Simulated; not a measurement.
# Hg8I4O4, r2SCAN: a self-consistent calculation at fixed positions

Program: an electronic-structure code (development build), plane waves with its own PAW datasets. The cell is strained, with displaced atoms. It was generated, and needn't be a real material.

## Input

Lengths are in Å, energies in eV and positions fractional. Keys for the starting density, mixing and convergence are left out.

```yaml
crystal:
  lattice:
    - [0.102696, 6.896131, -0.103082]
    - [8.610371, -3.318588, -0.174283]
    - [1.495566, 0.116762, -6.553439]
  atoms:
    - { symbol: Hg, position: [0.75387, 0.852833, 0.793294] }
    - { symbol: Hg, position: [0.92798, 0.137262, 0.728197] }
    - { symbol: Hg, position: [0.243951, 0.148148, 0.226064] }
    - { symbol: Hg, position: [0.101751, 0.870849, 0.249338] }
    - { symbol: Hg, position: [0.339888, 0.49295, 0.773659] }
    - { symbol: Hg, position: [0.868646, 0.506649, 0.698461] }
    - { symbol: Hg, position: [0.66534, 0.498864, 0.212746] }
    - { symbol: Hg, position: [0.148495, 0.477704, 0.301345] }
    - { symbol: I, position: [0.461218, 0.240291, 0.67956] }
    - { symbol: I, position: [0.228424, 0.753166, 0.810347] }
    - { symbol: I, position: [0.517577, 0.740006, 0.327599] }
    - { symbol: I, position: [0.788404, 0.243606, 0.178167] }
    - { symbol: O, position: [0.644338, 0.593463, 0.860301] }
    - { symbol: O, position: [0.045668, 0.407255, 0.627945] }
    - { symbol: O, position: [0.334446, 0.399659, 0.151034] }
    - { symbol: O, position: [0.943034, 0.591971, 0.347406] }
kpoints:
  mp_grid: { grid: [3, 2, 3], shift: [0.5, 0.5, 0.5] }
magnetization:
  spin_polarized: false
scf:
  occupations: { method: gaussian, width: 0.0376 }
  lower_state_search: "off"
hamiltonian:
  pseudopotentials: { kind: paw }
  xc: r2scan
basis:
  ecutwfc: 500
```

## Result

- Free energy: -143001.4822 eV per cell, -8937.5926 eV per atom (its zero depends on the PAW datasets)
- Energy extrapolated to zero smearing: -143001.4822 eV per cell
- Valence electrons: 252
- k-points at the start of the run: 9
- Spin: not polarised

Electrons near each atom are the smooth valence density's integral over a sphere (radii in Å: Hg 1.40, I 1.40, O 0.95). The spheres may overlap, only waves up to 11 Å⁻¹ are summed, and the values aren't ionic charges.

| Atom | Electrons |
|---|---|
| Hg 1 | 18.64 |
| Hg 2 | 18.62 |
| Hg 3 | 18.71 |
| Hg 4 | 18.62 |
| Hg 5 | 18.59 |
| Hg 6 | 18.87 |
| Hg 7 | 18.61 |
| Hg 8 | 18.86 |
| I 9 | 15.11 |
| I 10 | 15.13 |
| I 11 | 15.13 |
| I 12 | 15.14 |
| O 13 | 5.60 |
| O 14 | 5.77 |
| O 15 | 5.67 |
| O 16 | 5.64 |

Long-wave Fourier components of the smooth valence density, as the integral over the cell of the density times exp(-iG·r), in electrons:

| h k l | d, Å | Re | Im |
|---|---|---|---|
| 0 1 0 | 8.393 | -45.3 | -3.67 |
| 0 0 1 | 6.510 | -1.04 | -0.47 |
| 1 0 0 | 6.426 | 16.0 | -6.02 |
| 1 -1 0 | 6.326 | 14.5 | 3.17 |
| 0 1 1 | 5.899 | 3.15 | 3.35 |
| 1 0 1 | 4.879 | -28.6 | 3.90 |
| 1 -1 -1 | 4.697 | 37.3 | -2.55 |
| 0 1 -1 | 4.620 | 11.8 | 2.01 |
| 1 -1 1 | 4.393 | -13.8 | -2.91 |
| 1 1 0 | 4.392 | 10.1 | -5.50 |
| 1 0 -1 | 4.319 | 12.7 | 3.80 |
| 1 -2 0 | 4.298 | 18.5 | -1.14 |
| 0 2 0 | 4.196 | 6.45 | 1.24 |
| 1 1 1 | 4.063 | -9.72 | -1.03 |

This state isn't known to be the ground state.
